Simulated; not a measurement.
# Fe2O2Cl2, r2SCAN0: a self-consistent calculation at fixed positions

Program: an electronic-structure code (development build), plane waves with its own PAW datasets. The cell is a known structure type with other elements put in, then strained and with its atoms displaced. It was generated, and needn't be a real material.

## Input

Lengths are in Å, energies in eV and positions fractional. Keys for the starting density, mixing and convergence are left out.

```yaml
crystal:
  lattice:
    - [3.565965, -0.007623, -0.003539]
    - [-0.007623, 3.561371, 0.009629]
    - [-0.005973, 0.016254, 5.987931]
  atoms:
    - { symbol: Fe, position: [0.99399, 0.501671, 0.174874], spin: 4.0 }
    - { symbol: Fe, position: [0.506246, 0.997402, 0.813834], spin: -4.0 }
    - { symbol: O, position: [0.002899, 0.997482, 0.001437], spin: 0.0 }
    - { symbol: O, position: [0.500436, 0.509052, 0.994874], spin: 0.0 }
    - { symbol: Cl, position: [0.980558, 0.490959, 0.645484], spin: 0.0 }
    - { symbol: Cl, position: [0.50788, 0.99509, 0.351689], spin: 0.0 }
kpoints:
  mp_grid: { grid: [5, 5, 3], shift: [0, 0, 0] }
magnetization:
  spin_polarized: true
scf:
  occupations: { method: fermi_dirac }
hamiltonian:
  pseudopotentials: { kind: paw }
  xc: r2scan0
basis:
  ecutwfc: 500
```

## Result

- Free energy: -12272.3539 eV per cell, -2045.3923 eV per atom (its zero depends on the PAW datasets)
- Energy extrapolated to zero smearing: -12272.3539 eV per cell
- Valence electrons: 58
- k-points at the start of the run: 38
- Spin: collinear
- Total spin moment of the cell: about 0.0 μB

Electrons near each atom are the smooth valence density's integral over a sphere (radii in Å: Fe 1.40, O 0.95, Cl 1.28). The spheres may overlap, only waves up to 11 Å⁻¹ are summed, and the values aren't ionic charges. The spin moments are the program's own, from other spheres that don't overlap.

| Atom | Electrons | Spin moment, μB |
|---|---|---|
| Fe 1 | 15.09 | 4.04 |
| Fe 2 | 15.04 | -4.03 |
| O 3 | 5.76 | 0.00 |
| O 4 | 5.76 | 0.00 |
| Cl 5 | 6.33 | -0.07 |
| Cl 6 | 6.32 | 0.06 |

Long-wave Fourier components of the smooth valence density, as its integral over the cell times exp(-iG·r), in electrons:

| h k l | d, Å | Re | Im |
|---|---|---|---|
| 0 0 1 | 5.988 | 16.2 | 0.50 |
| 1 0 0 | 3.566 | -0.03 | 1.61 |
| 0 1 0 | 3.561 | 0.02 | 0.57 |
| 0 1 1 | 3.068 | -0.47 | 14.8 |
| 1 0 -1 | 3.067 | 0.93 | 14.6 |
| 1 0 1 | 3.061 | 0.44 | -14.8 |
| 0 1 -1 | 3.054 | -0.85 | -13.8 |
| 0 0 2 | 2.994 | -6.93 | -0.83 |
| 1 -1 0 | 2.525 | -17.2 | 0.19 |
| 1 1 0 | 2.514 | -17.1 | -0.70 |
| 1 -1 -1 | 2.331 | 2.69 | 0.24 |
| 1 -1 1 | 2.322 | 1.35 | -0.13 |
| 1 1 1 | 2.320 | 1.88 | -0.20 |
| 1 1 -1 | 2.316 | 2.06 | 0.11 |

This state isn't known to be the ground state. A hybrid can settle in a wrong state on a partly filled d or f shell, so these values are doubtful.
